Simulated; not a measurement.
# TeNa2, r2SCAN: a self-consistent calculation at fixed positions

Program: an electronic-structure code (development build), plane waves with its own PAW datasets. The cell is a crystal's, with a point defect. It was generated, and needn't be a real material.

## Input

Lengths are in Å, energies in eV and positions fractional. Keys for the starting density, mixing and convergence are left out.

```yaml
crystal:
  lattice:
    - [0.00576, 3.590561, 3.5363]
    - [3.593926, 0.006409, 3.535651]
    - [3.636279, 3.632265, -0.035944]
  atoms:
    - { symbol: Te, position: [0.216884, 0.283591, 0.264986] }
    - { symbol: Na, position: [0.719817, 0.739461, 0.807203] }
    - { symbol: Na, position: [0.990544, 0.021891, 0.011459] }
kpoints:
  mp_grid: { grid: [4, 4, 4], shift: [0.0, 0.0, 0.0] }
magnetization:
  spin_polarized: false
scf:
  occupations: { method: fermi_dirac, width: 0.0603 }
  lower_state_search: "off"
hamiltonian:
  pseudopotentials: { kind: paw }
  xc: r2scan
basis:
  ecutwfc: 500
```

## Result

- Free energy: -9974.8302 eV per cell, -3324.9434 eV per atom (its zero depends on the PAW datasets)
- Energy extrapolated to zero smearing: -9974.8302 eV per cell
- Valence electrons: 34
- k-points at the start of the run: 36
- Spin: not polarised

Electrons near each atom are the smooth valence density's integral over a sphere (radii in Å: Te 1.40, Na 1.40). The spheres may overlap, only waves up to 11 Å⁻¹ are summed, and the values aren't ionic charges.

| Atom | Electrons |
|---|---|
| Te 1 | 14.16 |
| Na 2 | 8.15 |
| Na 3 | 8.30 |

Long-wave Fourier components of the smooth valence density, as its integral over the cell times exp(-iG·r), in electrons:

| h k l | d, Å | Re | Im |
|---|---|---|---|
| 0 0 1 | 4.193 | 8.85 | -5.64 |
| 1 1 1 | 4.137 | 7.68 | 3.49 |
| 1 0 0 | 4.129 | 8.43 | -4.04 |
| 0 1 0 | 4.128 | 4.28 | -5.36 |
| 0 1 1 | 3.612 | -10.2 | 3.84 |
| 1 0 1 | 3.608 | -10.7 | -0.13 |
| 1 1 0 | 3.554 | -10.5 | -2.30 |
| 1 1 2 | 2.570 | 19.5 | -5.67 |
| 1 0 -1 | 2.546 | 19.0 | 6.40 |
| 0 1 -1 | 2.544 | 19.7 | 1.23 |
| 1 -1 0 | 2.536 | 19.4 | 5.17 |
| 1 2 1 | 2.520 | 19.5 | -4.35 |
| 2 1 1 | 2.519 | 20.0 | 0.84 |
| 0 1 2 | 2.191 | 4.55 | 0.01 |

This state isn't known to be the ground state.
